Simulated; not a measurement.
# Ga2Ni2Ge2, PBEsol +U with spin-orbit coupling: a self-consistent calculation at fixed positions

Program: an electronic-structure code (development build), plane waves with its own PAW datasets. The cell is a known structure type with other elements put in, at an estimated volume. It was generated, and needn't be a real material.

## Input

Lengths are in Å, energies in eV and positions fractional. Keys for the starting density, mixing and convergence are left out.

```yaml
crystal:
  lattice:
    - [4.038108, 0.0, 0.0]
    - [-2.019054, 3.497106, 0.0]
    - [0.0, 0.0, 6.636224]
  atoms:
    - { symbol: Ga, position: [0.0, 0.0, 0.9628] }
    - { symbol: Ga, position: [0.0, 0.0, 0.4628] }
    - { symbol: Ni, position: [0.3333, 0.6667, 0.25], spin: 2, spin_axis: [0.0, 0.0, 1.0] }
    - { symbol: Ni, position: [0.6666, 0.3333, 0.75], spin: 2, spin_axis: [0.0, 0.0, 1.0] }
    - { symbol: Ge, position: [0.3333, 0.6667, 0.6705] }
    - { symbol: Ge, position: [0.6666, 0.3333, 0.1705] }
kpoints:
  mp_grid: { grid: [5, 5, 3], shift: [0.0, 0.0, 0.0] }
magnetization:
  noncollinear: true
  spin_orbit: true
scf:
  occupations: { method: fermi_dirac }
hamiltonian:
  pseudopotentials: { kind: paw_fr }
  xc: pbesol
  hubbard:
    projectors: all-electron-ortho-atomic
    sites: [{ species: Ni, l: d, u_eff: 5.9 }]
basis:
  ecutwfc: 420
```

## Result

- Free energy: -27599.1995 eV per cell, -4599.8666 eV per atom (its zero depends on the PAW datasets)
- Energy extrapolated to zero smearing: -27599.1463 eV per cell
- Valence electrons: 90
- k-points at the start of the run: 40
- Spin: spinor wavefunctions, with every site's spin moment under 0.01 μB

Electrons near each atom are the smooth valence density's integral over a sphere (radii in Å: Ga 1.40, Ni 1.38, Ge 1.40). The spheres may overlap, only waves up to 11 Å⁻¹ are summed, and the values aren't ionic charges.

| Atom | Electrons |
|---|---|
| Ga 1 | 11.91 |
| Ga 2 | 11.91 |
| Ni 3 | 17.78 |
| Ni 4 | 17.78 |
| Ge 5 | 12.99 |
| Ge 6 | 12.99 |

Eigenvalues of the Hubbard occupation matrices (spin and orbital together):

- Ni 3 3d: 0.87 0.87 0.88 0.88 0.92 0.92 0.94 0.94 0.94 0.94
- Ni 4 3d: 0.87 0.87 0.88 0.88 0.92 0.92 0.94 0.94 0.94 0.94

Long-wave Fourier components of the smooth valence density, as its integral over the cell times exp(-iG·r), in electrons:

| h k l | d, Å | Re | Im |
|---|---|---|---|
| 0 1 0 | 3.497 | -5.56 | 0.00 |
| 1 0 0 | 3.497 | -5.57 | -0.01 |
| 1 -1 0 | 3.497 | -5.57 | -0.01 |
| 0 0 2 | 3.318 | -22.7 | -8.52 |
| 0 1 1 | 3.094 | 9.22 | -8.13 |
| 0 1 -1 | 3.094 | -9.22 | -8.13 |
| 1 0 1 | 3.094 | -9.22 | 8.12 |
| 1 0 -1 | 3.094 | 9.22 | 8.13 |
| 1 -1 1 | 3.094 | 9.22 | -8.12 |
| 1 -1 -1 | 3.094 | -9.22 | -8.13 |
| 0 1 2 | 2.407 | 30.8 | 14.1 |
| 0 1 -2 | 2.407 | 30.8 | -14.1 |
| 1 0 2 | 2.407 | 30.8 | 14.2 |
| 1 0 -2 | 2.407 | 30.8 | -14.1 |

This state isn't known to be the ground state.
